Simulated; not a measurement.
# Sr2Au10, r2SCAN: a self-consistent calculation at fixed positions

Program: an electronic-structure code (development build), plane waves with its own PAW datasets. The cell is a slab in vacuum. It was generated, and needn't be a real material.

## Input

Lengths are in Å, energies in eV and positions fractional. Keys for the starting density, mixing and convergence are left out.

```yaml
crystal:
  lattice:
    - [4.694453, 0.0, 0.0]
    - [0.000103, 5.722046, 0.0]
    - [0.0, 0.0, 25.2359905]
  atoms:
    - { symbol: Sr, position: [0.981222, 0.427739, 0.46696755] }
    - { symbol: Sr, position: [0.966065, 0.916222, 0.65868362] }
    - { symbol: Au, position: [0.934631, 0.444114, 0.33682054] }
    - { symbol: Au, position: [0.074523, 0.948249, 0.52025842] }
    - { symbol: Au, position: [0.048008, 0.947141, 0.41165992] }
    - { symbol: Au, position: [0.010695, 0.45229, 0.5771597] }
    - { symbol: Au, position: [0.419023, 0.653742, 0.35803794] }
    - { symbol: Au, position: [0.451728, 0.198588, 0.56662642] }
    - { symbol: Au, position: [0.422331, 0.910129, 0.45986893] }
    - { symbol: Au, position: [0.525753, 0.458092, 0.66317946] }
    - { symbol: Au, position: [0.523011, 0.187272, 0.35670601] }
    - { symbol: Au, position: [0.534105, 0.695006, 0.55986645] }
kpoints:
  mp_grid: { grid: [4, 3, 1], shift: [0.0, 0.0, 0.0] }
magnetization:
  spin_polarized: false
scf:
  occupations: { method: fermi_dirac }
  lower_state_search: "off"
hamiltonian:
  pseudopotentials: { kind: paw }
  xc: r2scan
efield:
  axis: 3
  dipole_correction: true
basis:
  ecutwfc: 500
```

## Result

- Free energy: -138742.0307 eV per cell, -11561.8359 eV per atom (its zero depends on the PAW datasets)
- Energy extrapolated to zero smearing: -138741.9763 eV per cell
- Valence electrons: 210
- k-points at the start of the run: 7
- Spin: not polarised

Electrons near each atom are the smooth valence density's integral over a sphere (radii in Å: Sr 1.40, Au 1.40). The spheres may overlap, only waves up to 11 Å⁻¹ are summed, and the values aren't ionic charges.

| Atom | Electrons |
|---|---|
| Sr 1 | 8.04 |
| Sr 2 | 7.89 |
| Au 3 | 17.89 |
| Au 4 | 18.25 |
| Au 5 | 18.29 |
| Au 6 | 17.98 |
| Au 7 | 17.84 |
| Au 8 | 17.95 |
| Au 9 | 18.58 |
| Au 10 | 17.76 |
| Au 11 | 17.84 |
| Au 12 | 17.89 |

Long-wave Fourier components of the smooth valence density, as the integral over the cell of the density times exp(-iG·r), in electrons:

| h k l | d, Å | Re | Im |
|---|---|---|---|
| 0 0 1 | 25.236 | -163 | -12.1 |
| 0 0 2 | 12.618 | 58.0 | 10.4 |
| 0 0 3 | 8.412 | 26.0 | 8.14 |
| 0 0 4 | 6.309 | -43.1 | -32.7 |
| 0 1 0 | 5.722 | -6.02 | 3.25 |
| 0 1 1 | 5.580 | -5.45 | -15.3 |
| 0 1 -1 | 5.580 | -7.37 | 1.62 |
| 0 1 2 | 5.211 | 25.3 | 31.9 |
| 0 1 -2 | 5.211 | 35.6 | -4.47 |
| 0 0 5 | 5.047 | 11.0 | 45.9 |
| 0 1 3 | 4.731 | -29.3 | -43.2 |
| 0 1 -3 | 4.731 | -52.1 | 10.3 |
| 1 0 0 | 4.694 | -16.1 | -15.5 |
| 1 0 1 | 4.615 | 4.92 | 11.3 |

This state isn't known to be the ground state.
